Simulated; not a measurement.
# Li2Mn4O8, a composed functional: a self-consistent calculation at fixed positions

Program: an electronic-structure code (development build), plane waves with its own PAW datasets. The cell matches entry 1514050 of the Crystallography Open Database, at 0.973 times its volume per atom.

## Input

Lengths are in Å, energies in eV and positions fractional. Keys for the starting density, mixing and convergence are left out.

```yaml
crystal:
  lattice:
    - [0.0, 4.0800677, 4.0800677]
    - [4.0800677, 0.0, 4.0800677]
    - [4.0800677, 4.0800677, 0.0]
  atoms:
    - { symbol: Li, position: [0.0, 0.0, 0.0] }
    - { symbol: Li, position: [0.25, 0.25, 0.25] }
    - { symbol: Mn, position: [0.625, 0.625, 0.625] }
    - { symbol: Mn, position: [0.125, 0.625, 0.625] }
    - { symbol: Mn, position: [0.625, 0.625, 0.125] }
    - { symbol: Mn, position: [0.625, 0.125, 0.625] }
    - { symbol: O, position: [0.388, 0.388, 0.388] }
    - { symbol: O, position: [0.414, 0.862, 0.862] }
    - { symbol: O, position: [0.388, 0.388, 0.836] }
    - { symbol: O, position: [0.862, 0.414, 0.862] }
    - { symbol: O, position: [0.836, 0.388, 0.388] }
    - { symbol: O, position: [0.862, 0.862, 0.862] }
    - { symbol: O, position: [0.388, 0.836, 0.388] }
    - { symbol: O, position: [0.862, 0.862, 0.414] }
kpoints:
  mp_grid: { grid: [4, 4, 4], shift: [0.0, 0.0, 0.0] }
magnetization:
  spin_polarized: false
scf:
  occupations: { method: gaussian, width: 0.1436 }
  lower_state_search: "off"
hamiltonian:
  pseudopotentials: { kind: paw }
  xc: { exchange: { slater: 0.49, b88: 0.51 }, correlation: lyp }
basis:
  ecutwfc: 420
```

## Result

- Free energy: -20325.6731 eV per cell, -1451.8338 eV per atom (its zero depends on the PAW datasets)
- Energy extrapolated to zero smearing: -20325.5070 eV per cell
- Valence electrons: 114
- k-points at the start of the run: 8
- Spin: not polarised

Electrons near each atom are the smooth valence density's integral over a sphere (radii in Å: Li 1.40, Mn 1.40, O 0.95). The spheres may overlap, only waves up to 11 Å⁻¹ are summed, and the values aren't ionic charges.

| Atom | Electrons |
|---|---|
| Li 1 | 3.64 |
| Li 2 | 3.64 |
| Mn 3 | 15.66 |
| Mn 4 | 15.66 |
| Mn 5 | 15.66 |
| Mn 6 | 15.66 |
| O 7 | 5.69 |
| O 8 | 5.69 |
| O 9 | 5.69 |
| O 10 | 5.69 |
| O 11 | 5.69 |
| O 12 | 5.69 |
| O 13 | 5.69 |
| O 14 | 5.69 |

Long-wave Fourier components of the smooth valence density, as its integral over the cell times exp(-iG·r), in electrons:

| h k l | d, Å | Re | Im |
|---|---|---|---|
| 0 0 1 | 4.711 | -19.0 | 19.0 |
| 0 1 0 | 4.711 | -19.0 | 19.0 |
| 1 0 0 | 4.711 | -19.0 | 19.0 |
| 1 1 1 | 4.711 | -19.0 | -19.0 |
| 0 1 -1 | 2.885 | 4.59 | 0.00 |
| 1 0 -1 | 2.885 | 4.59 | 0.00 |
| 1 1 2 | 2.885 | 4.59 | 0.00 |
| 1 2 1 | 2.885 | 4.59 | 0.00 |
| 1 -1 0 | 2.885 | 4.59 | 0.00 |
| 2 1 1 | 2.885 | 4.59 | 0.00 |
| 0 1 2 | 2.460 | 13.5 | 13.5 |
| 0 2 1 | 2.460 | 13.5 | 13.5 |
| 1 0 2 | 2.460 | 13.5 | 13.5 |
| 1 2 2 | 2.460 | 13.5 | -13.5 |

This state isn't known to be the ground state.
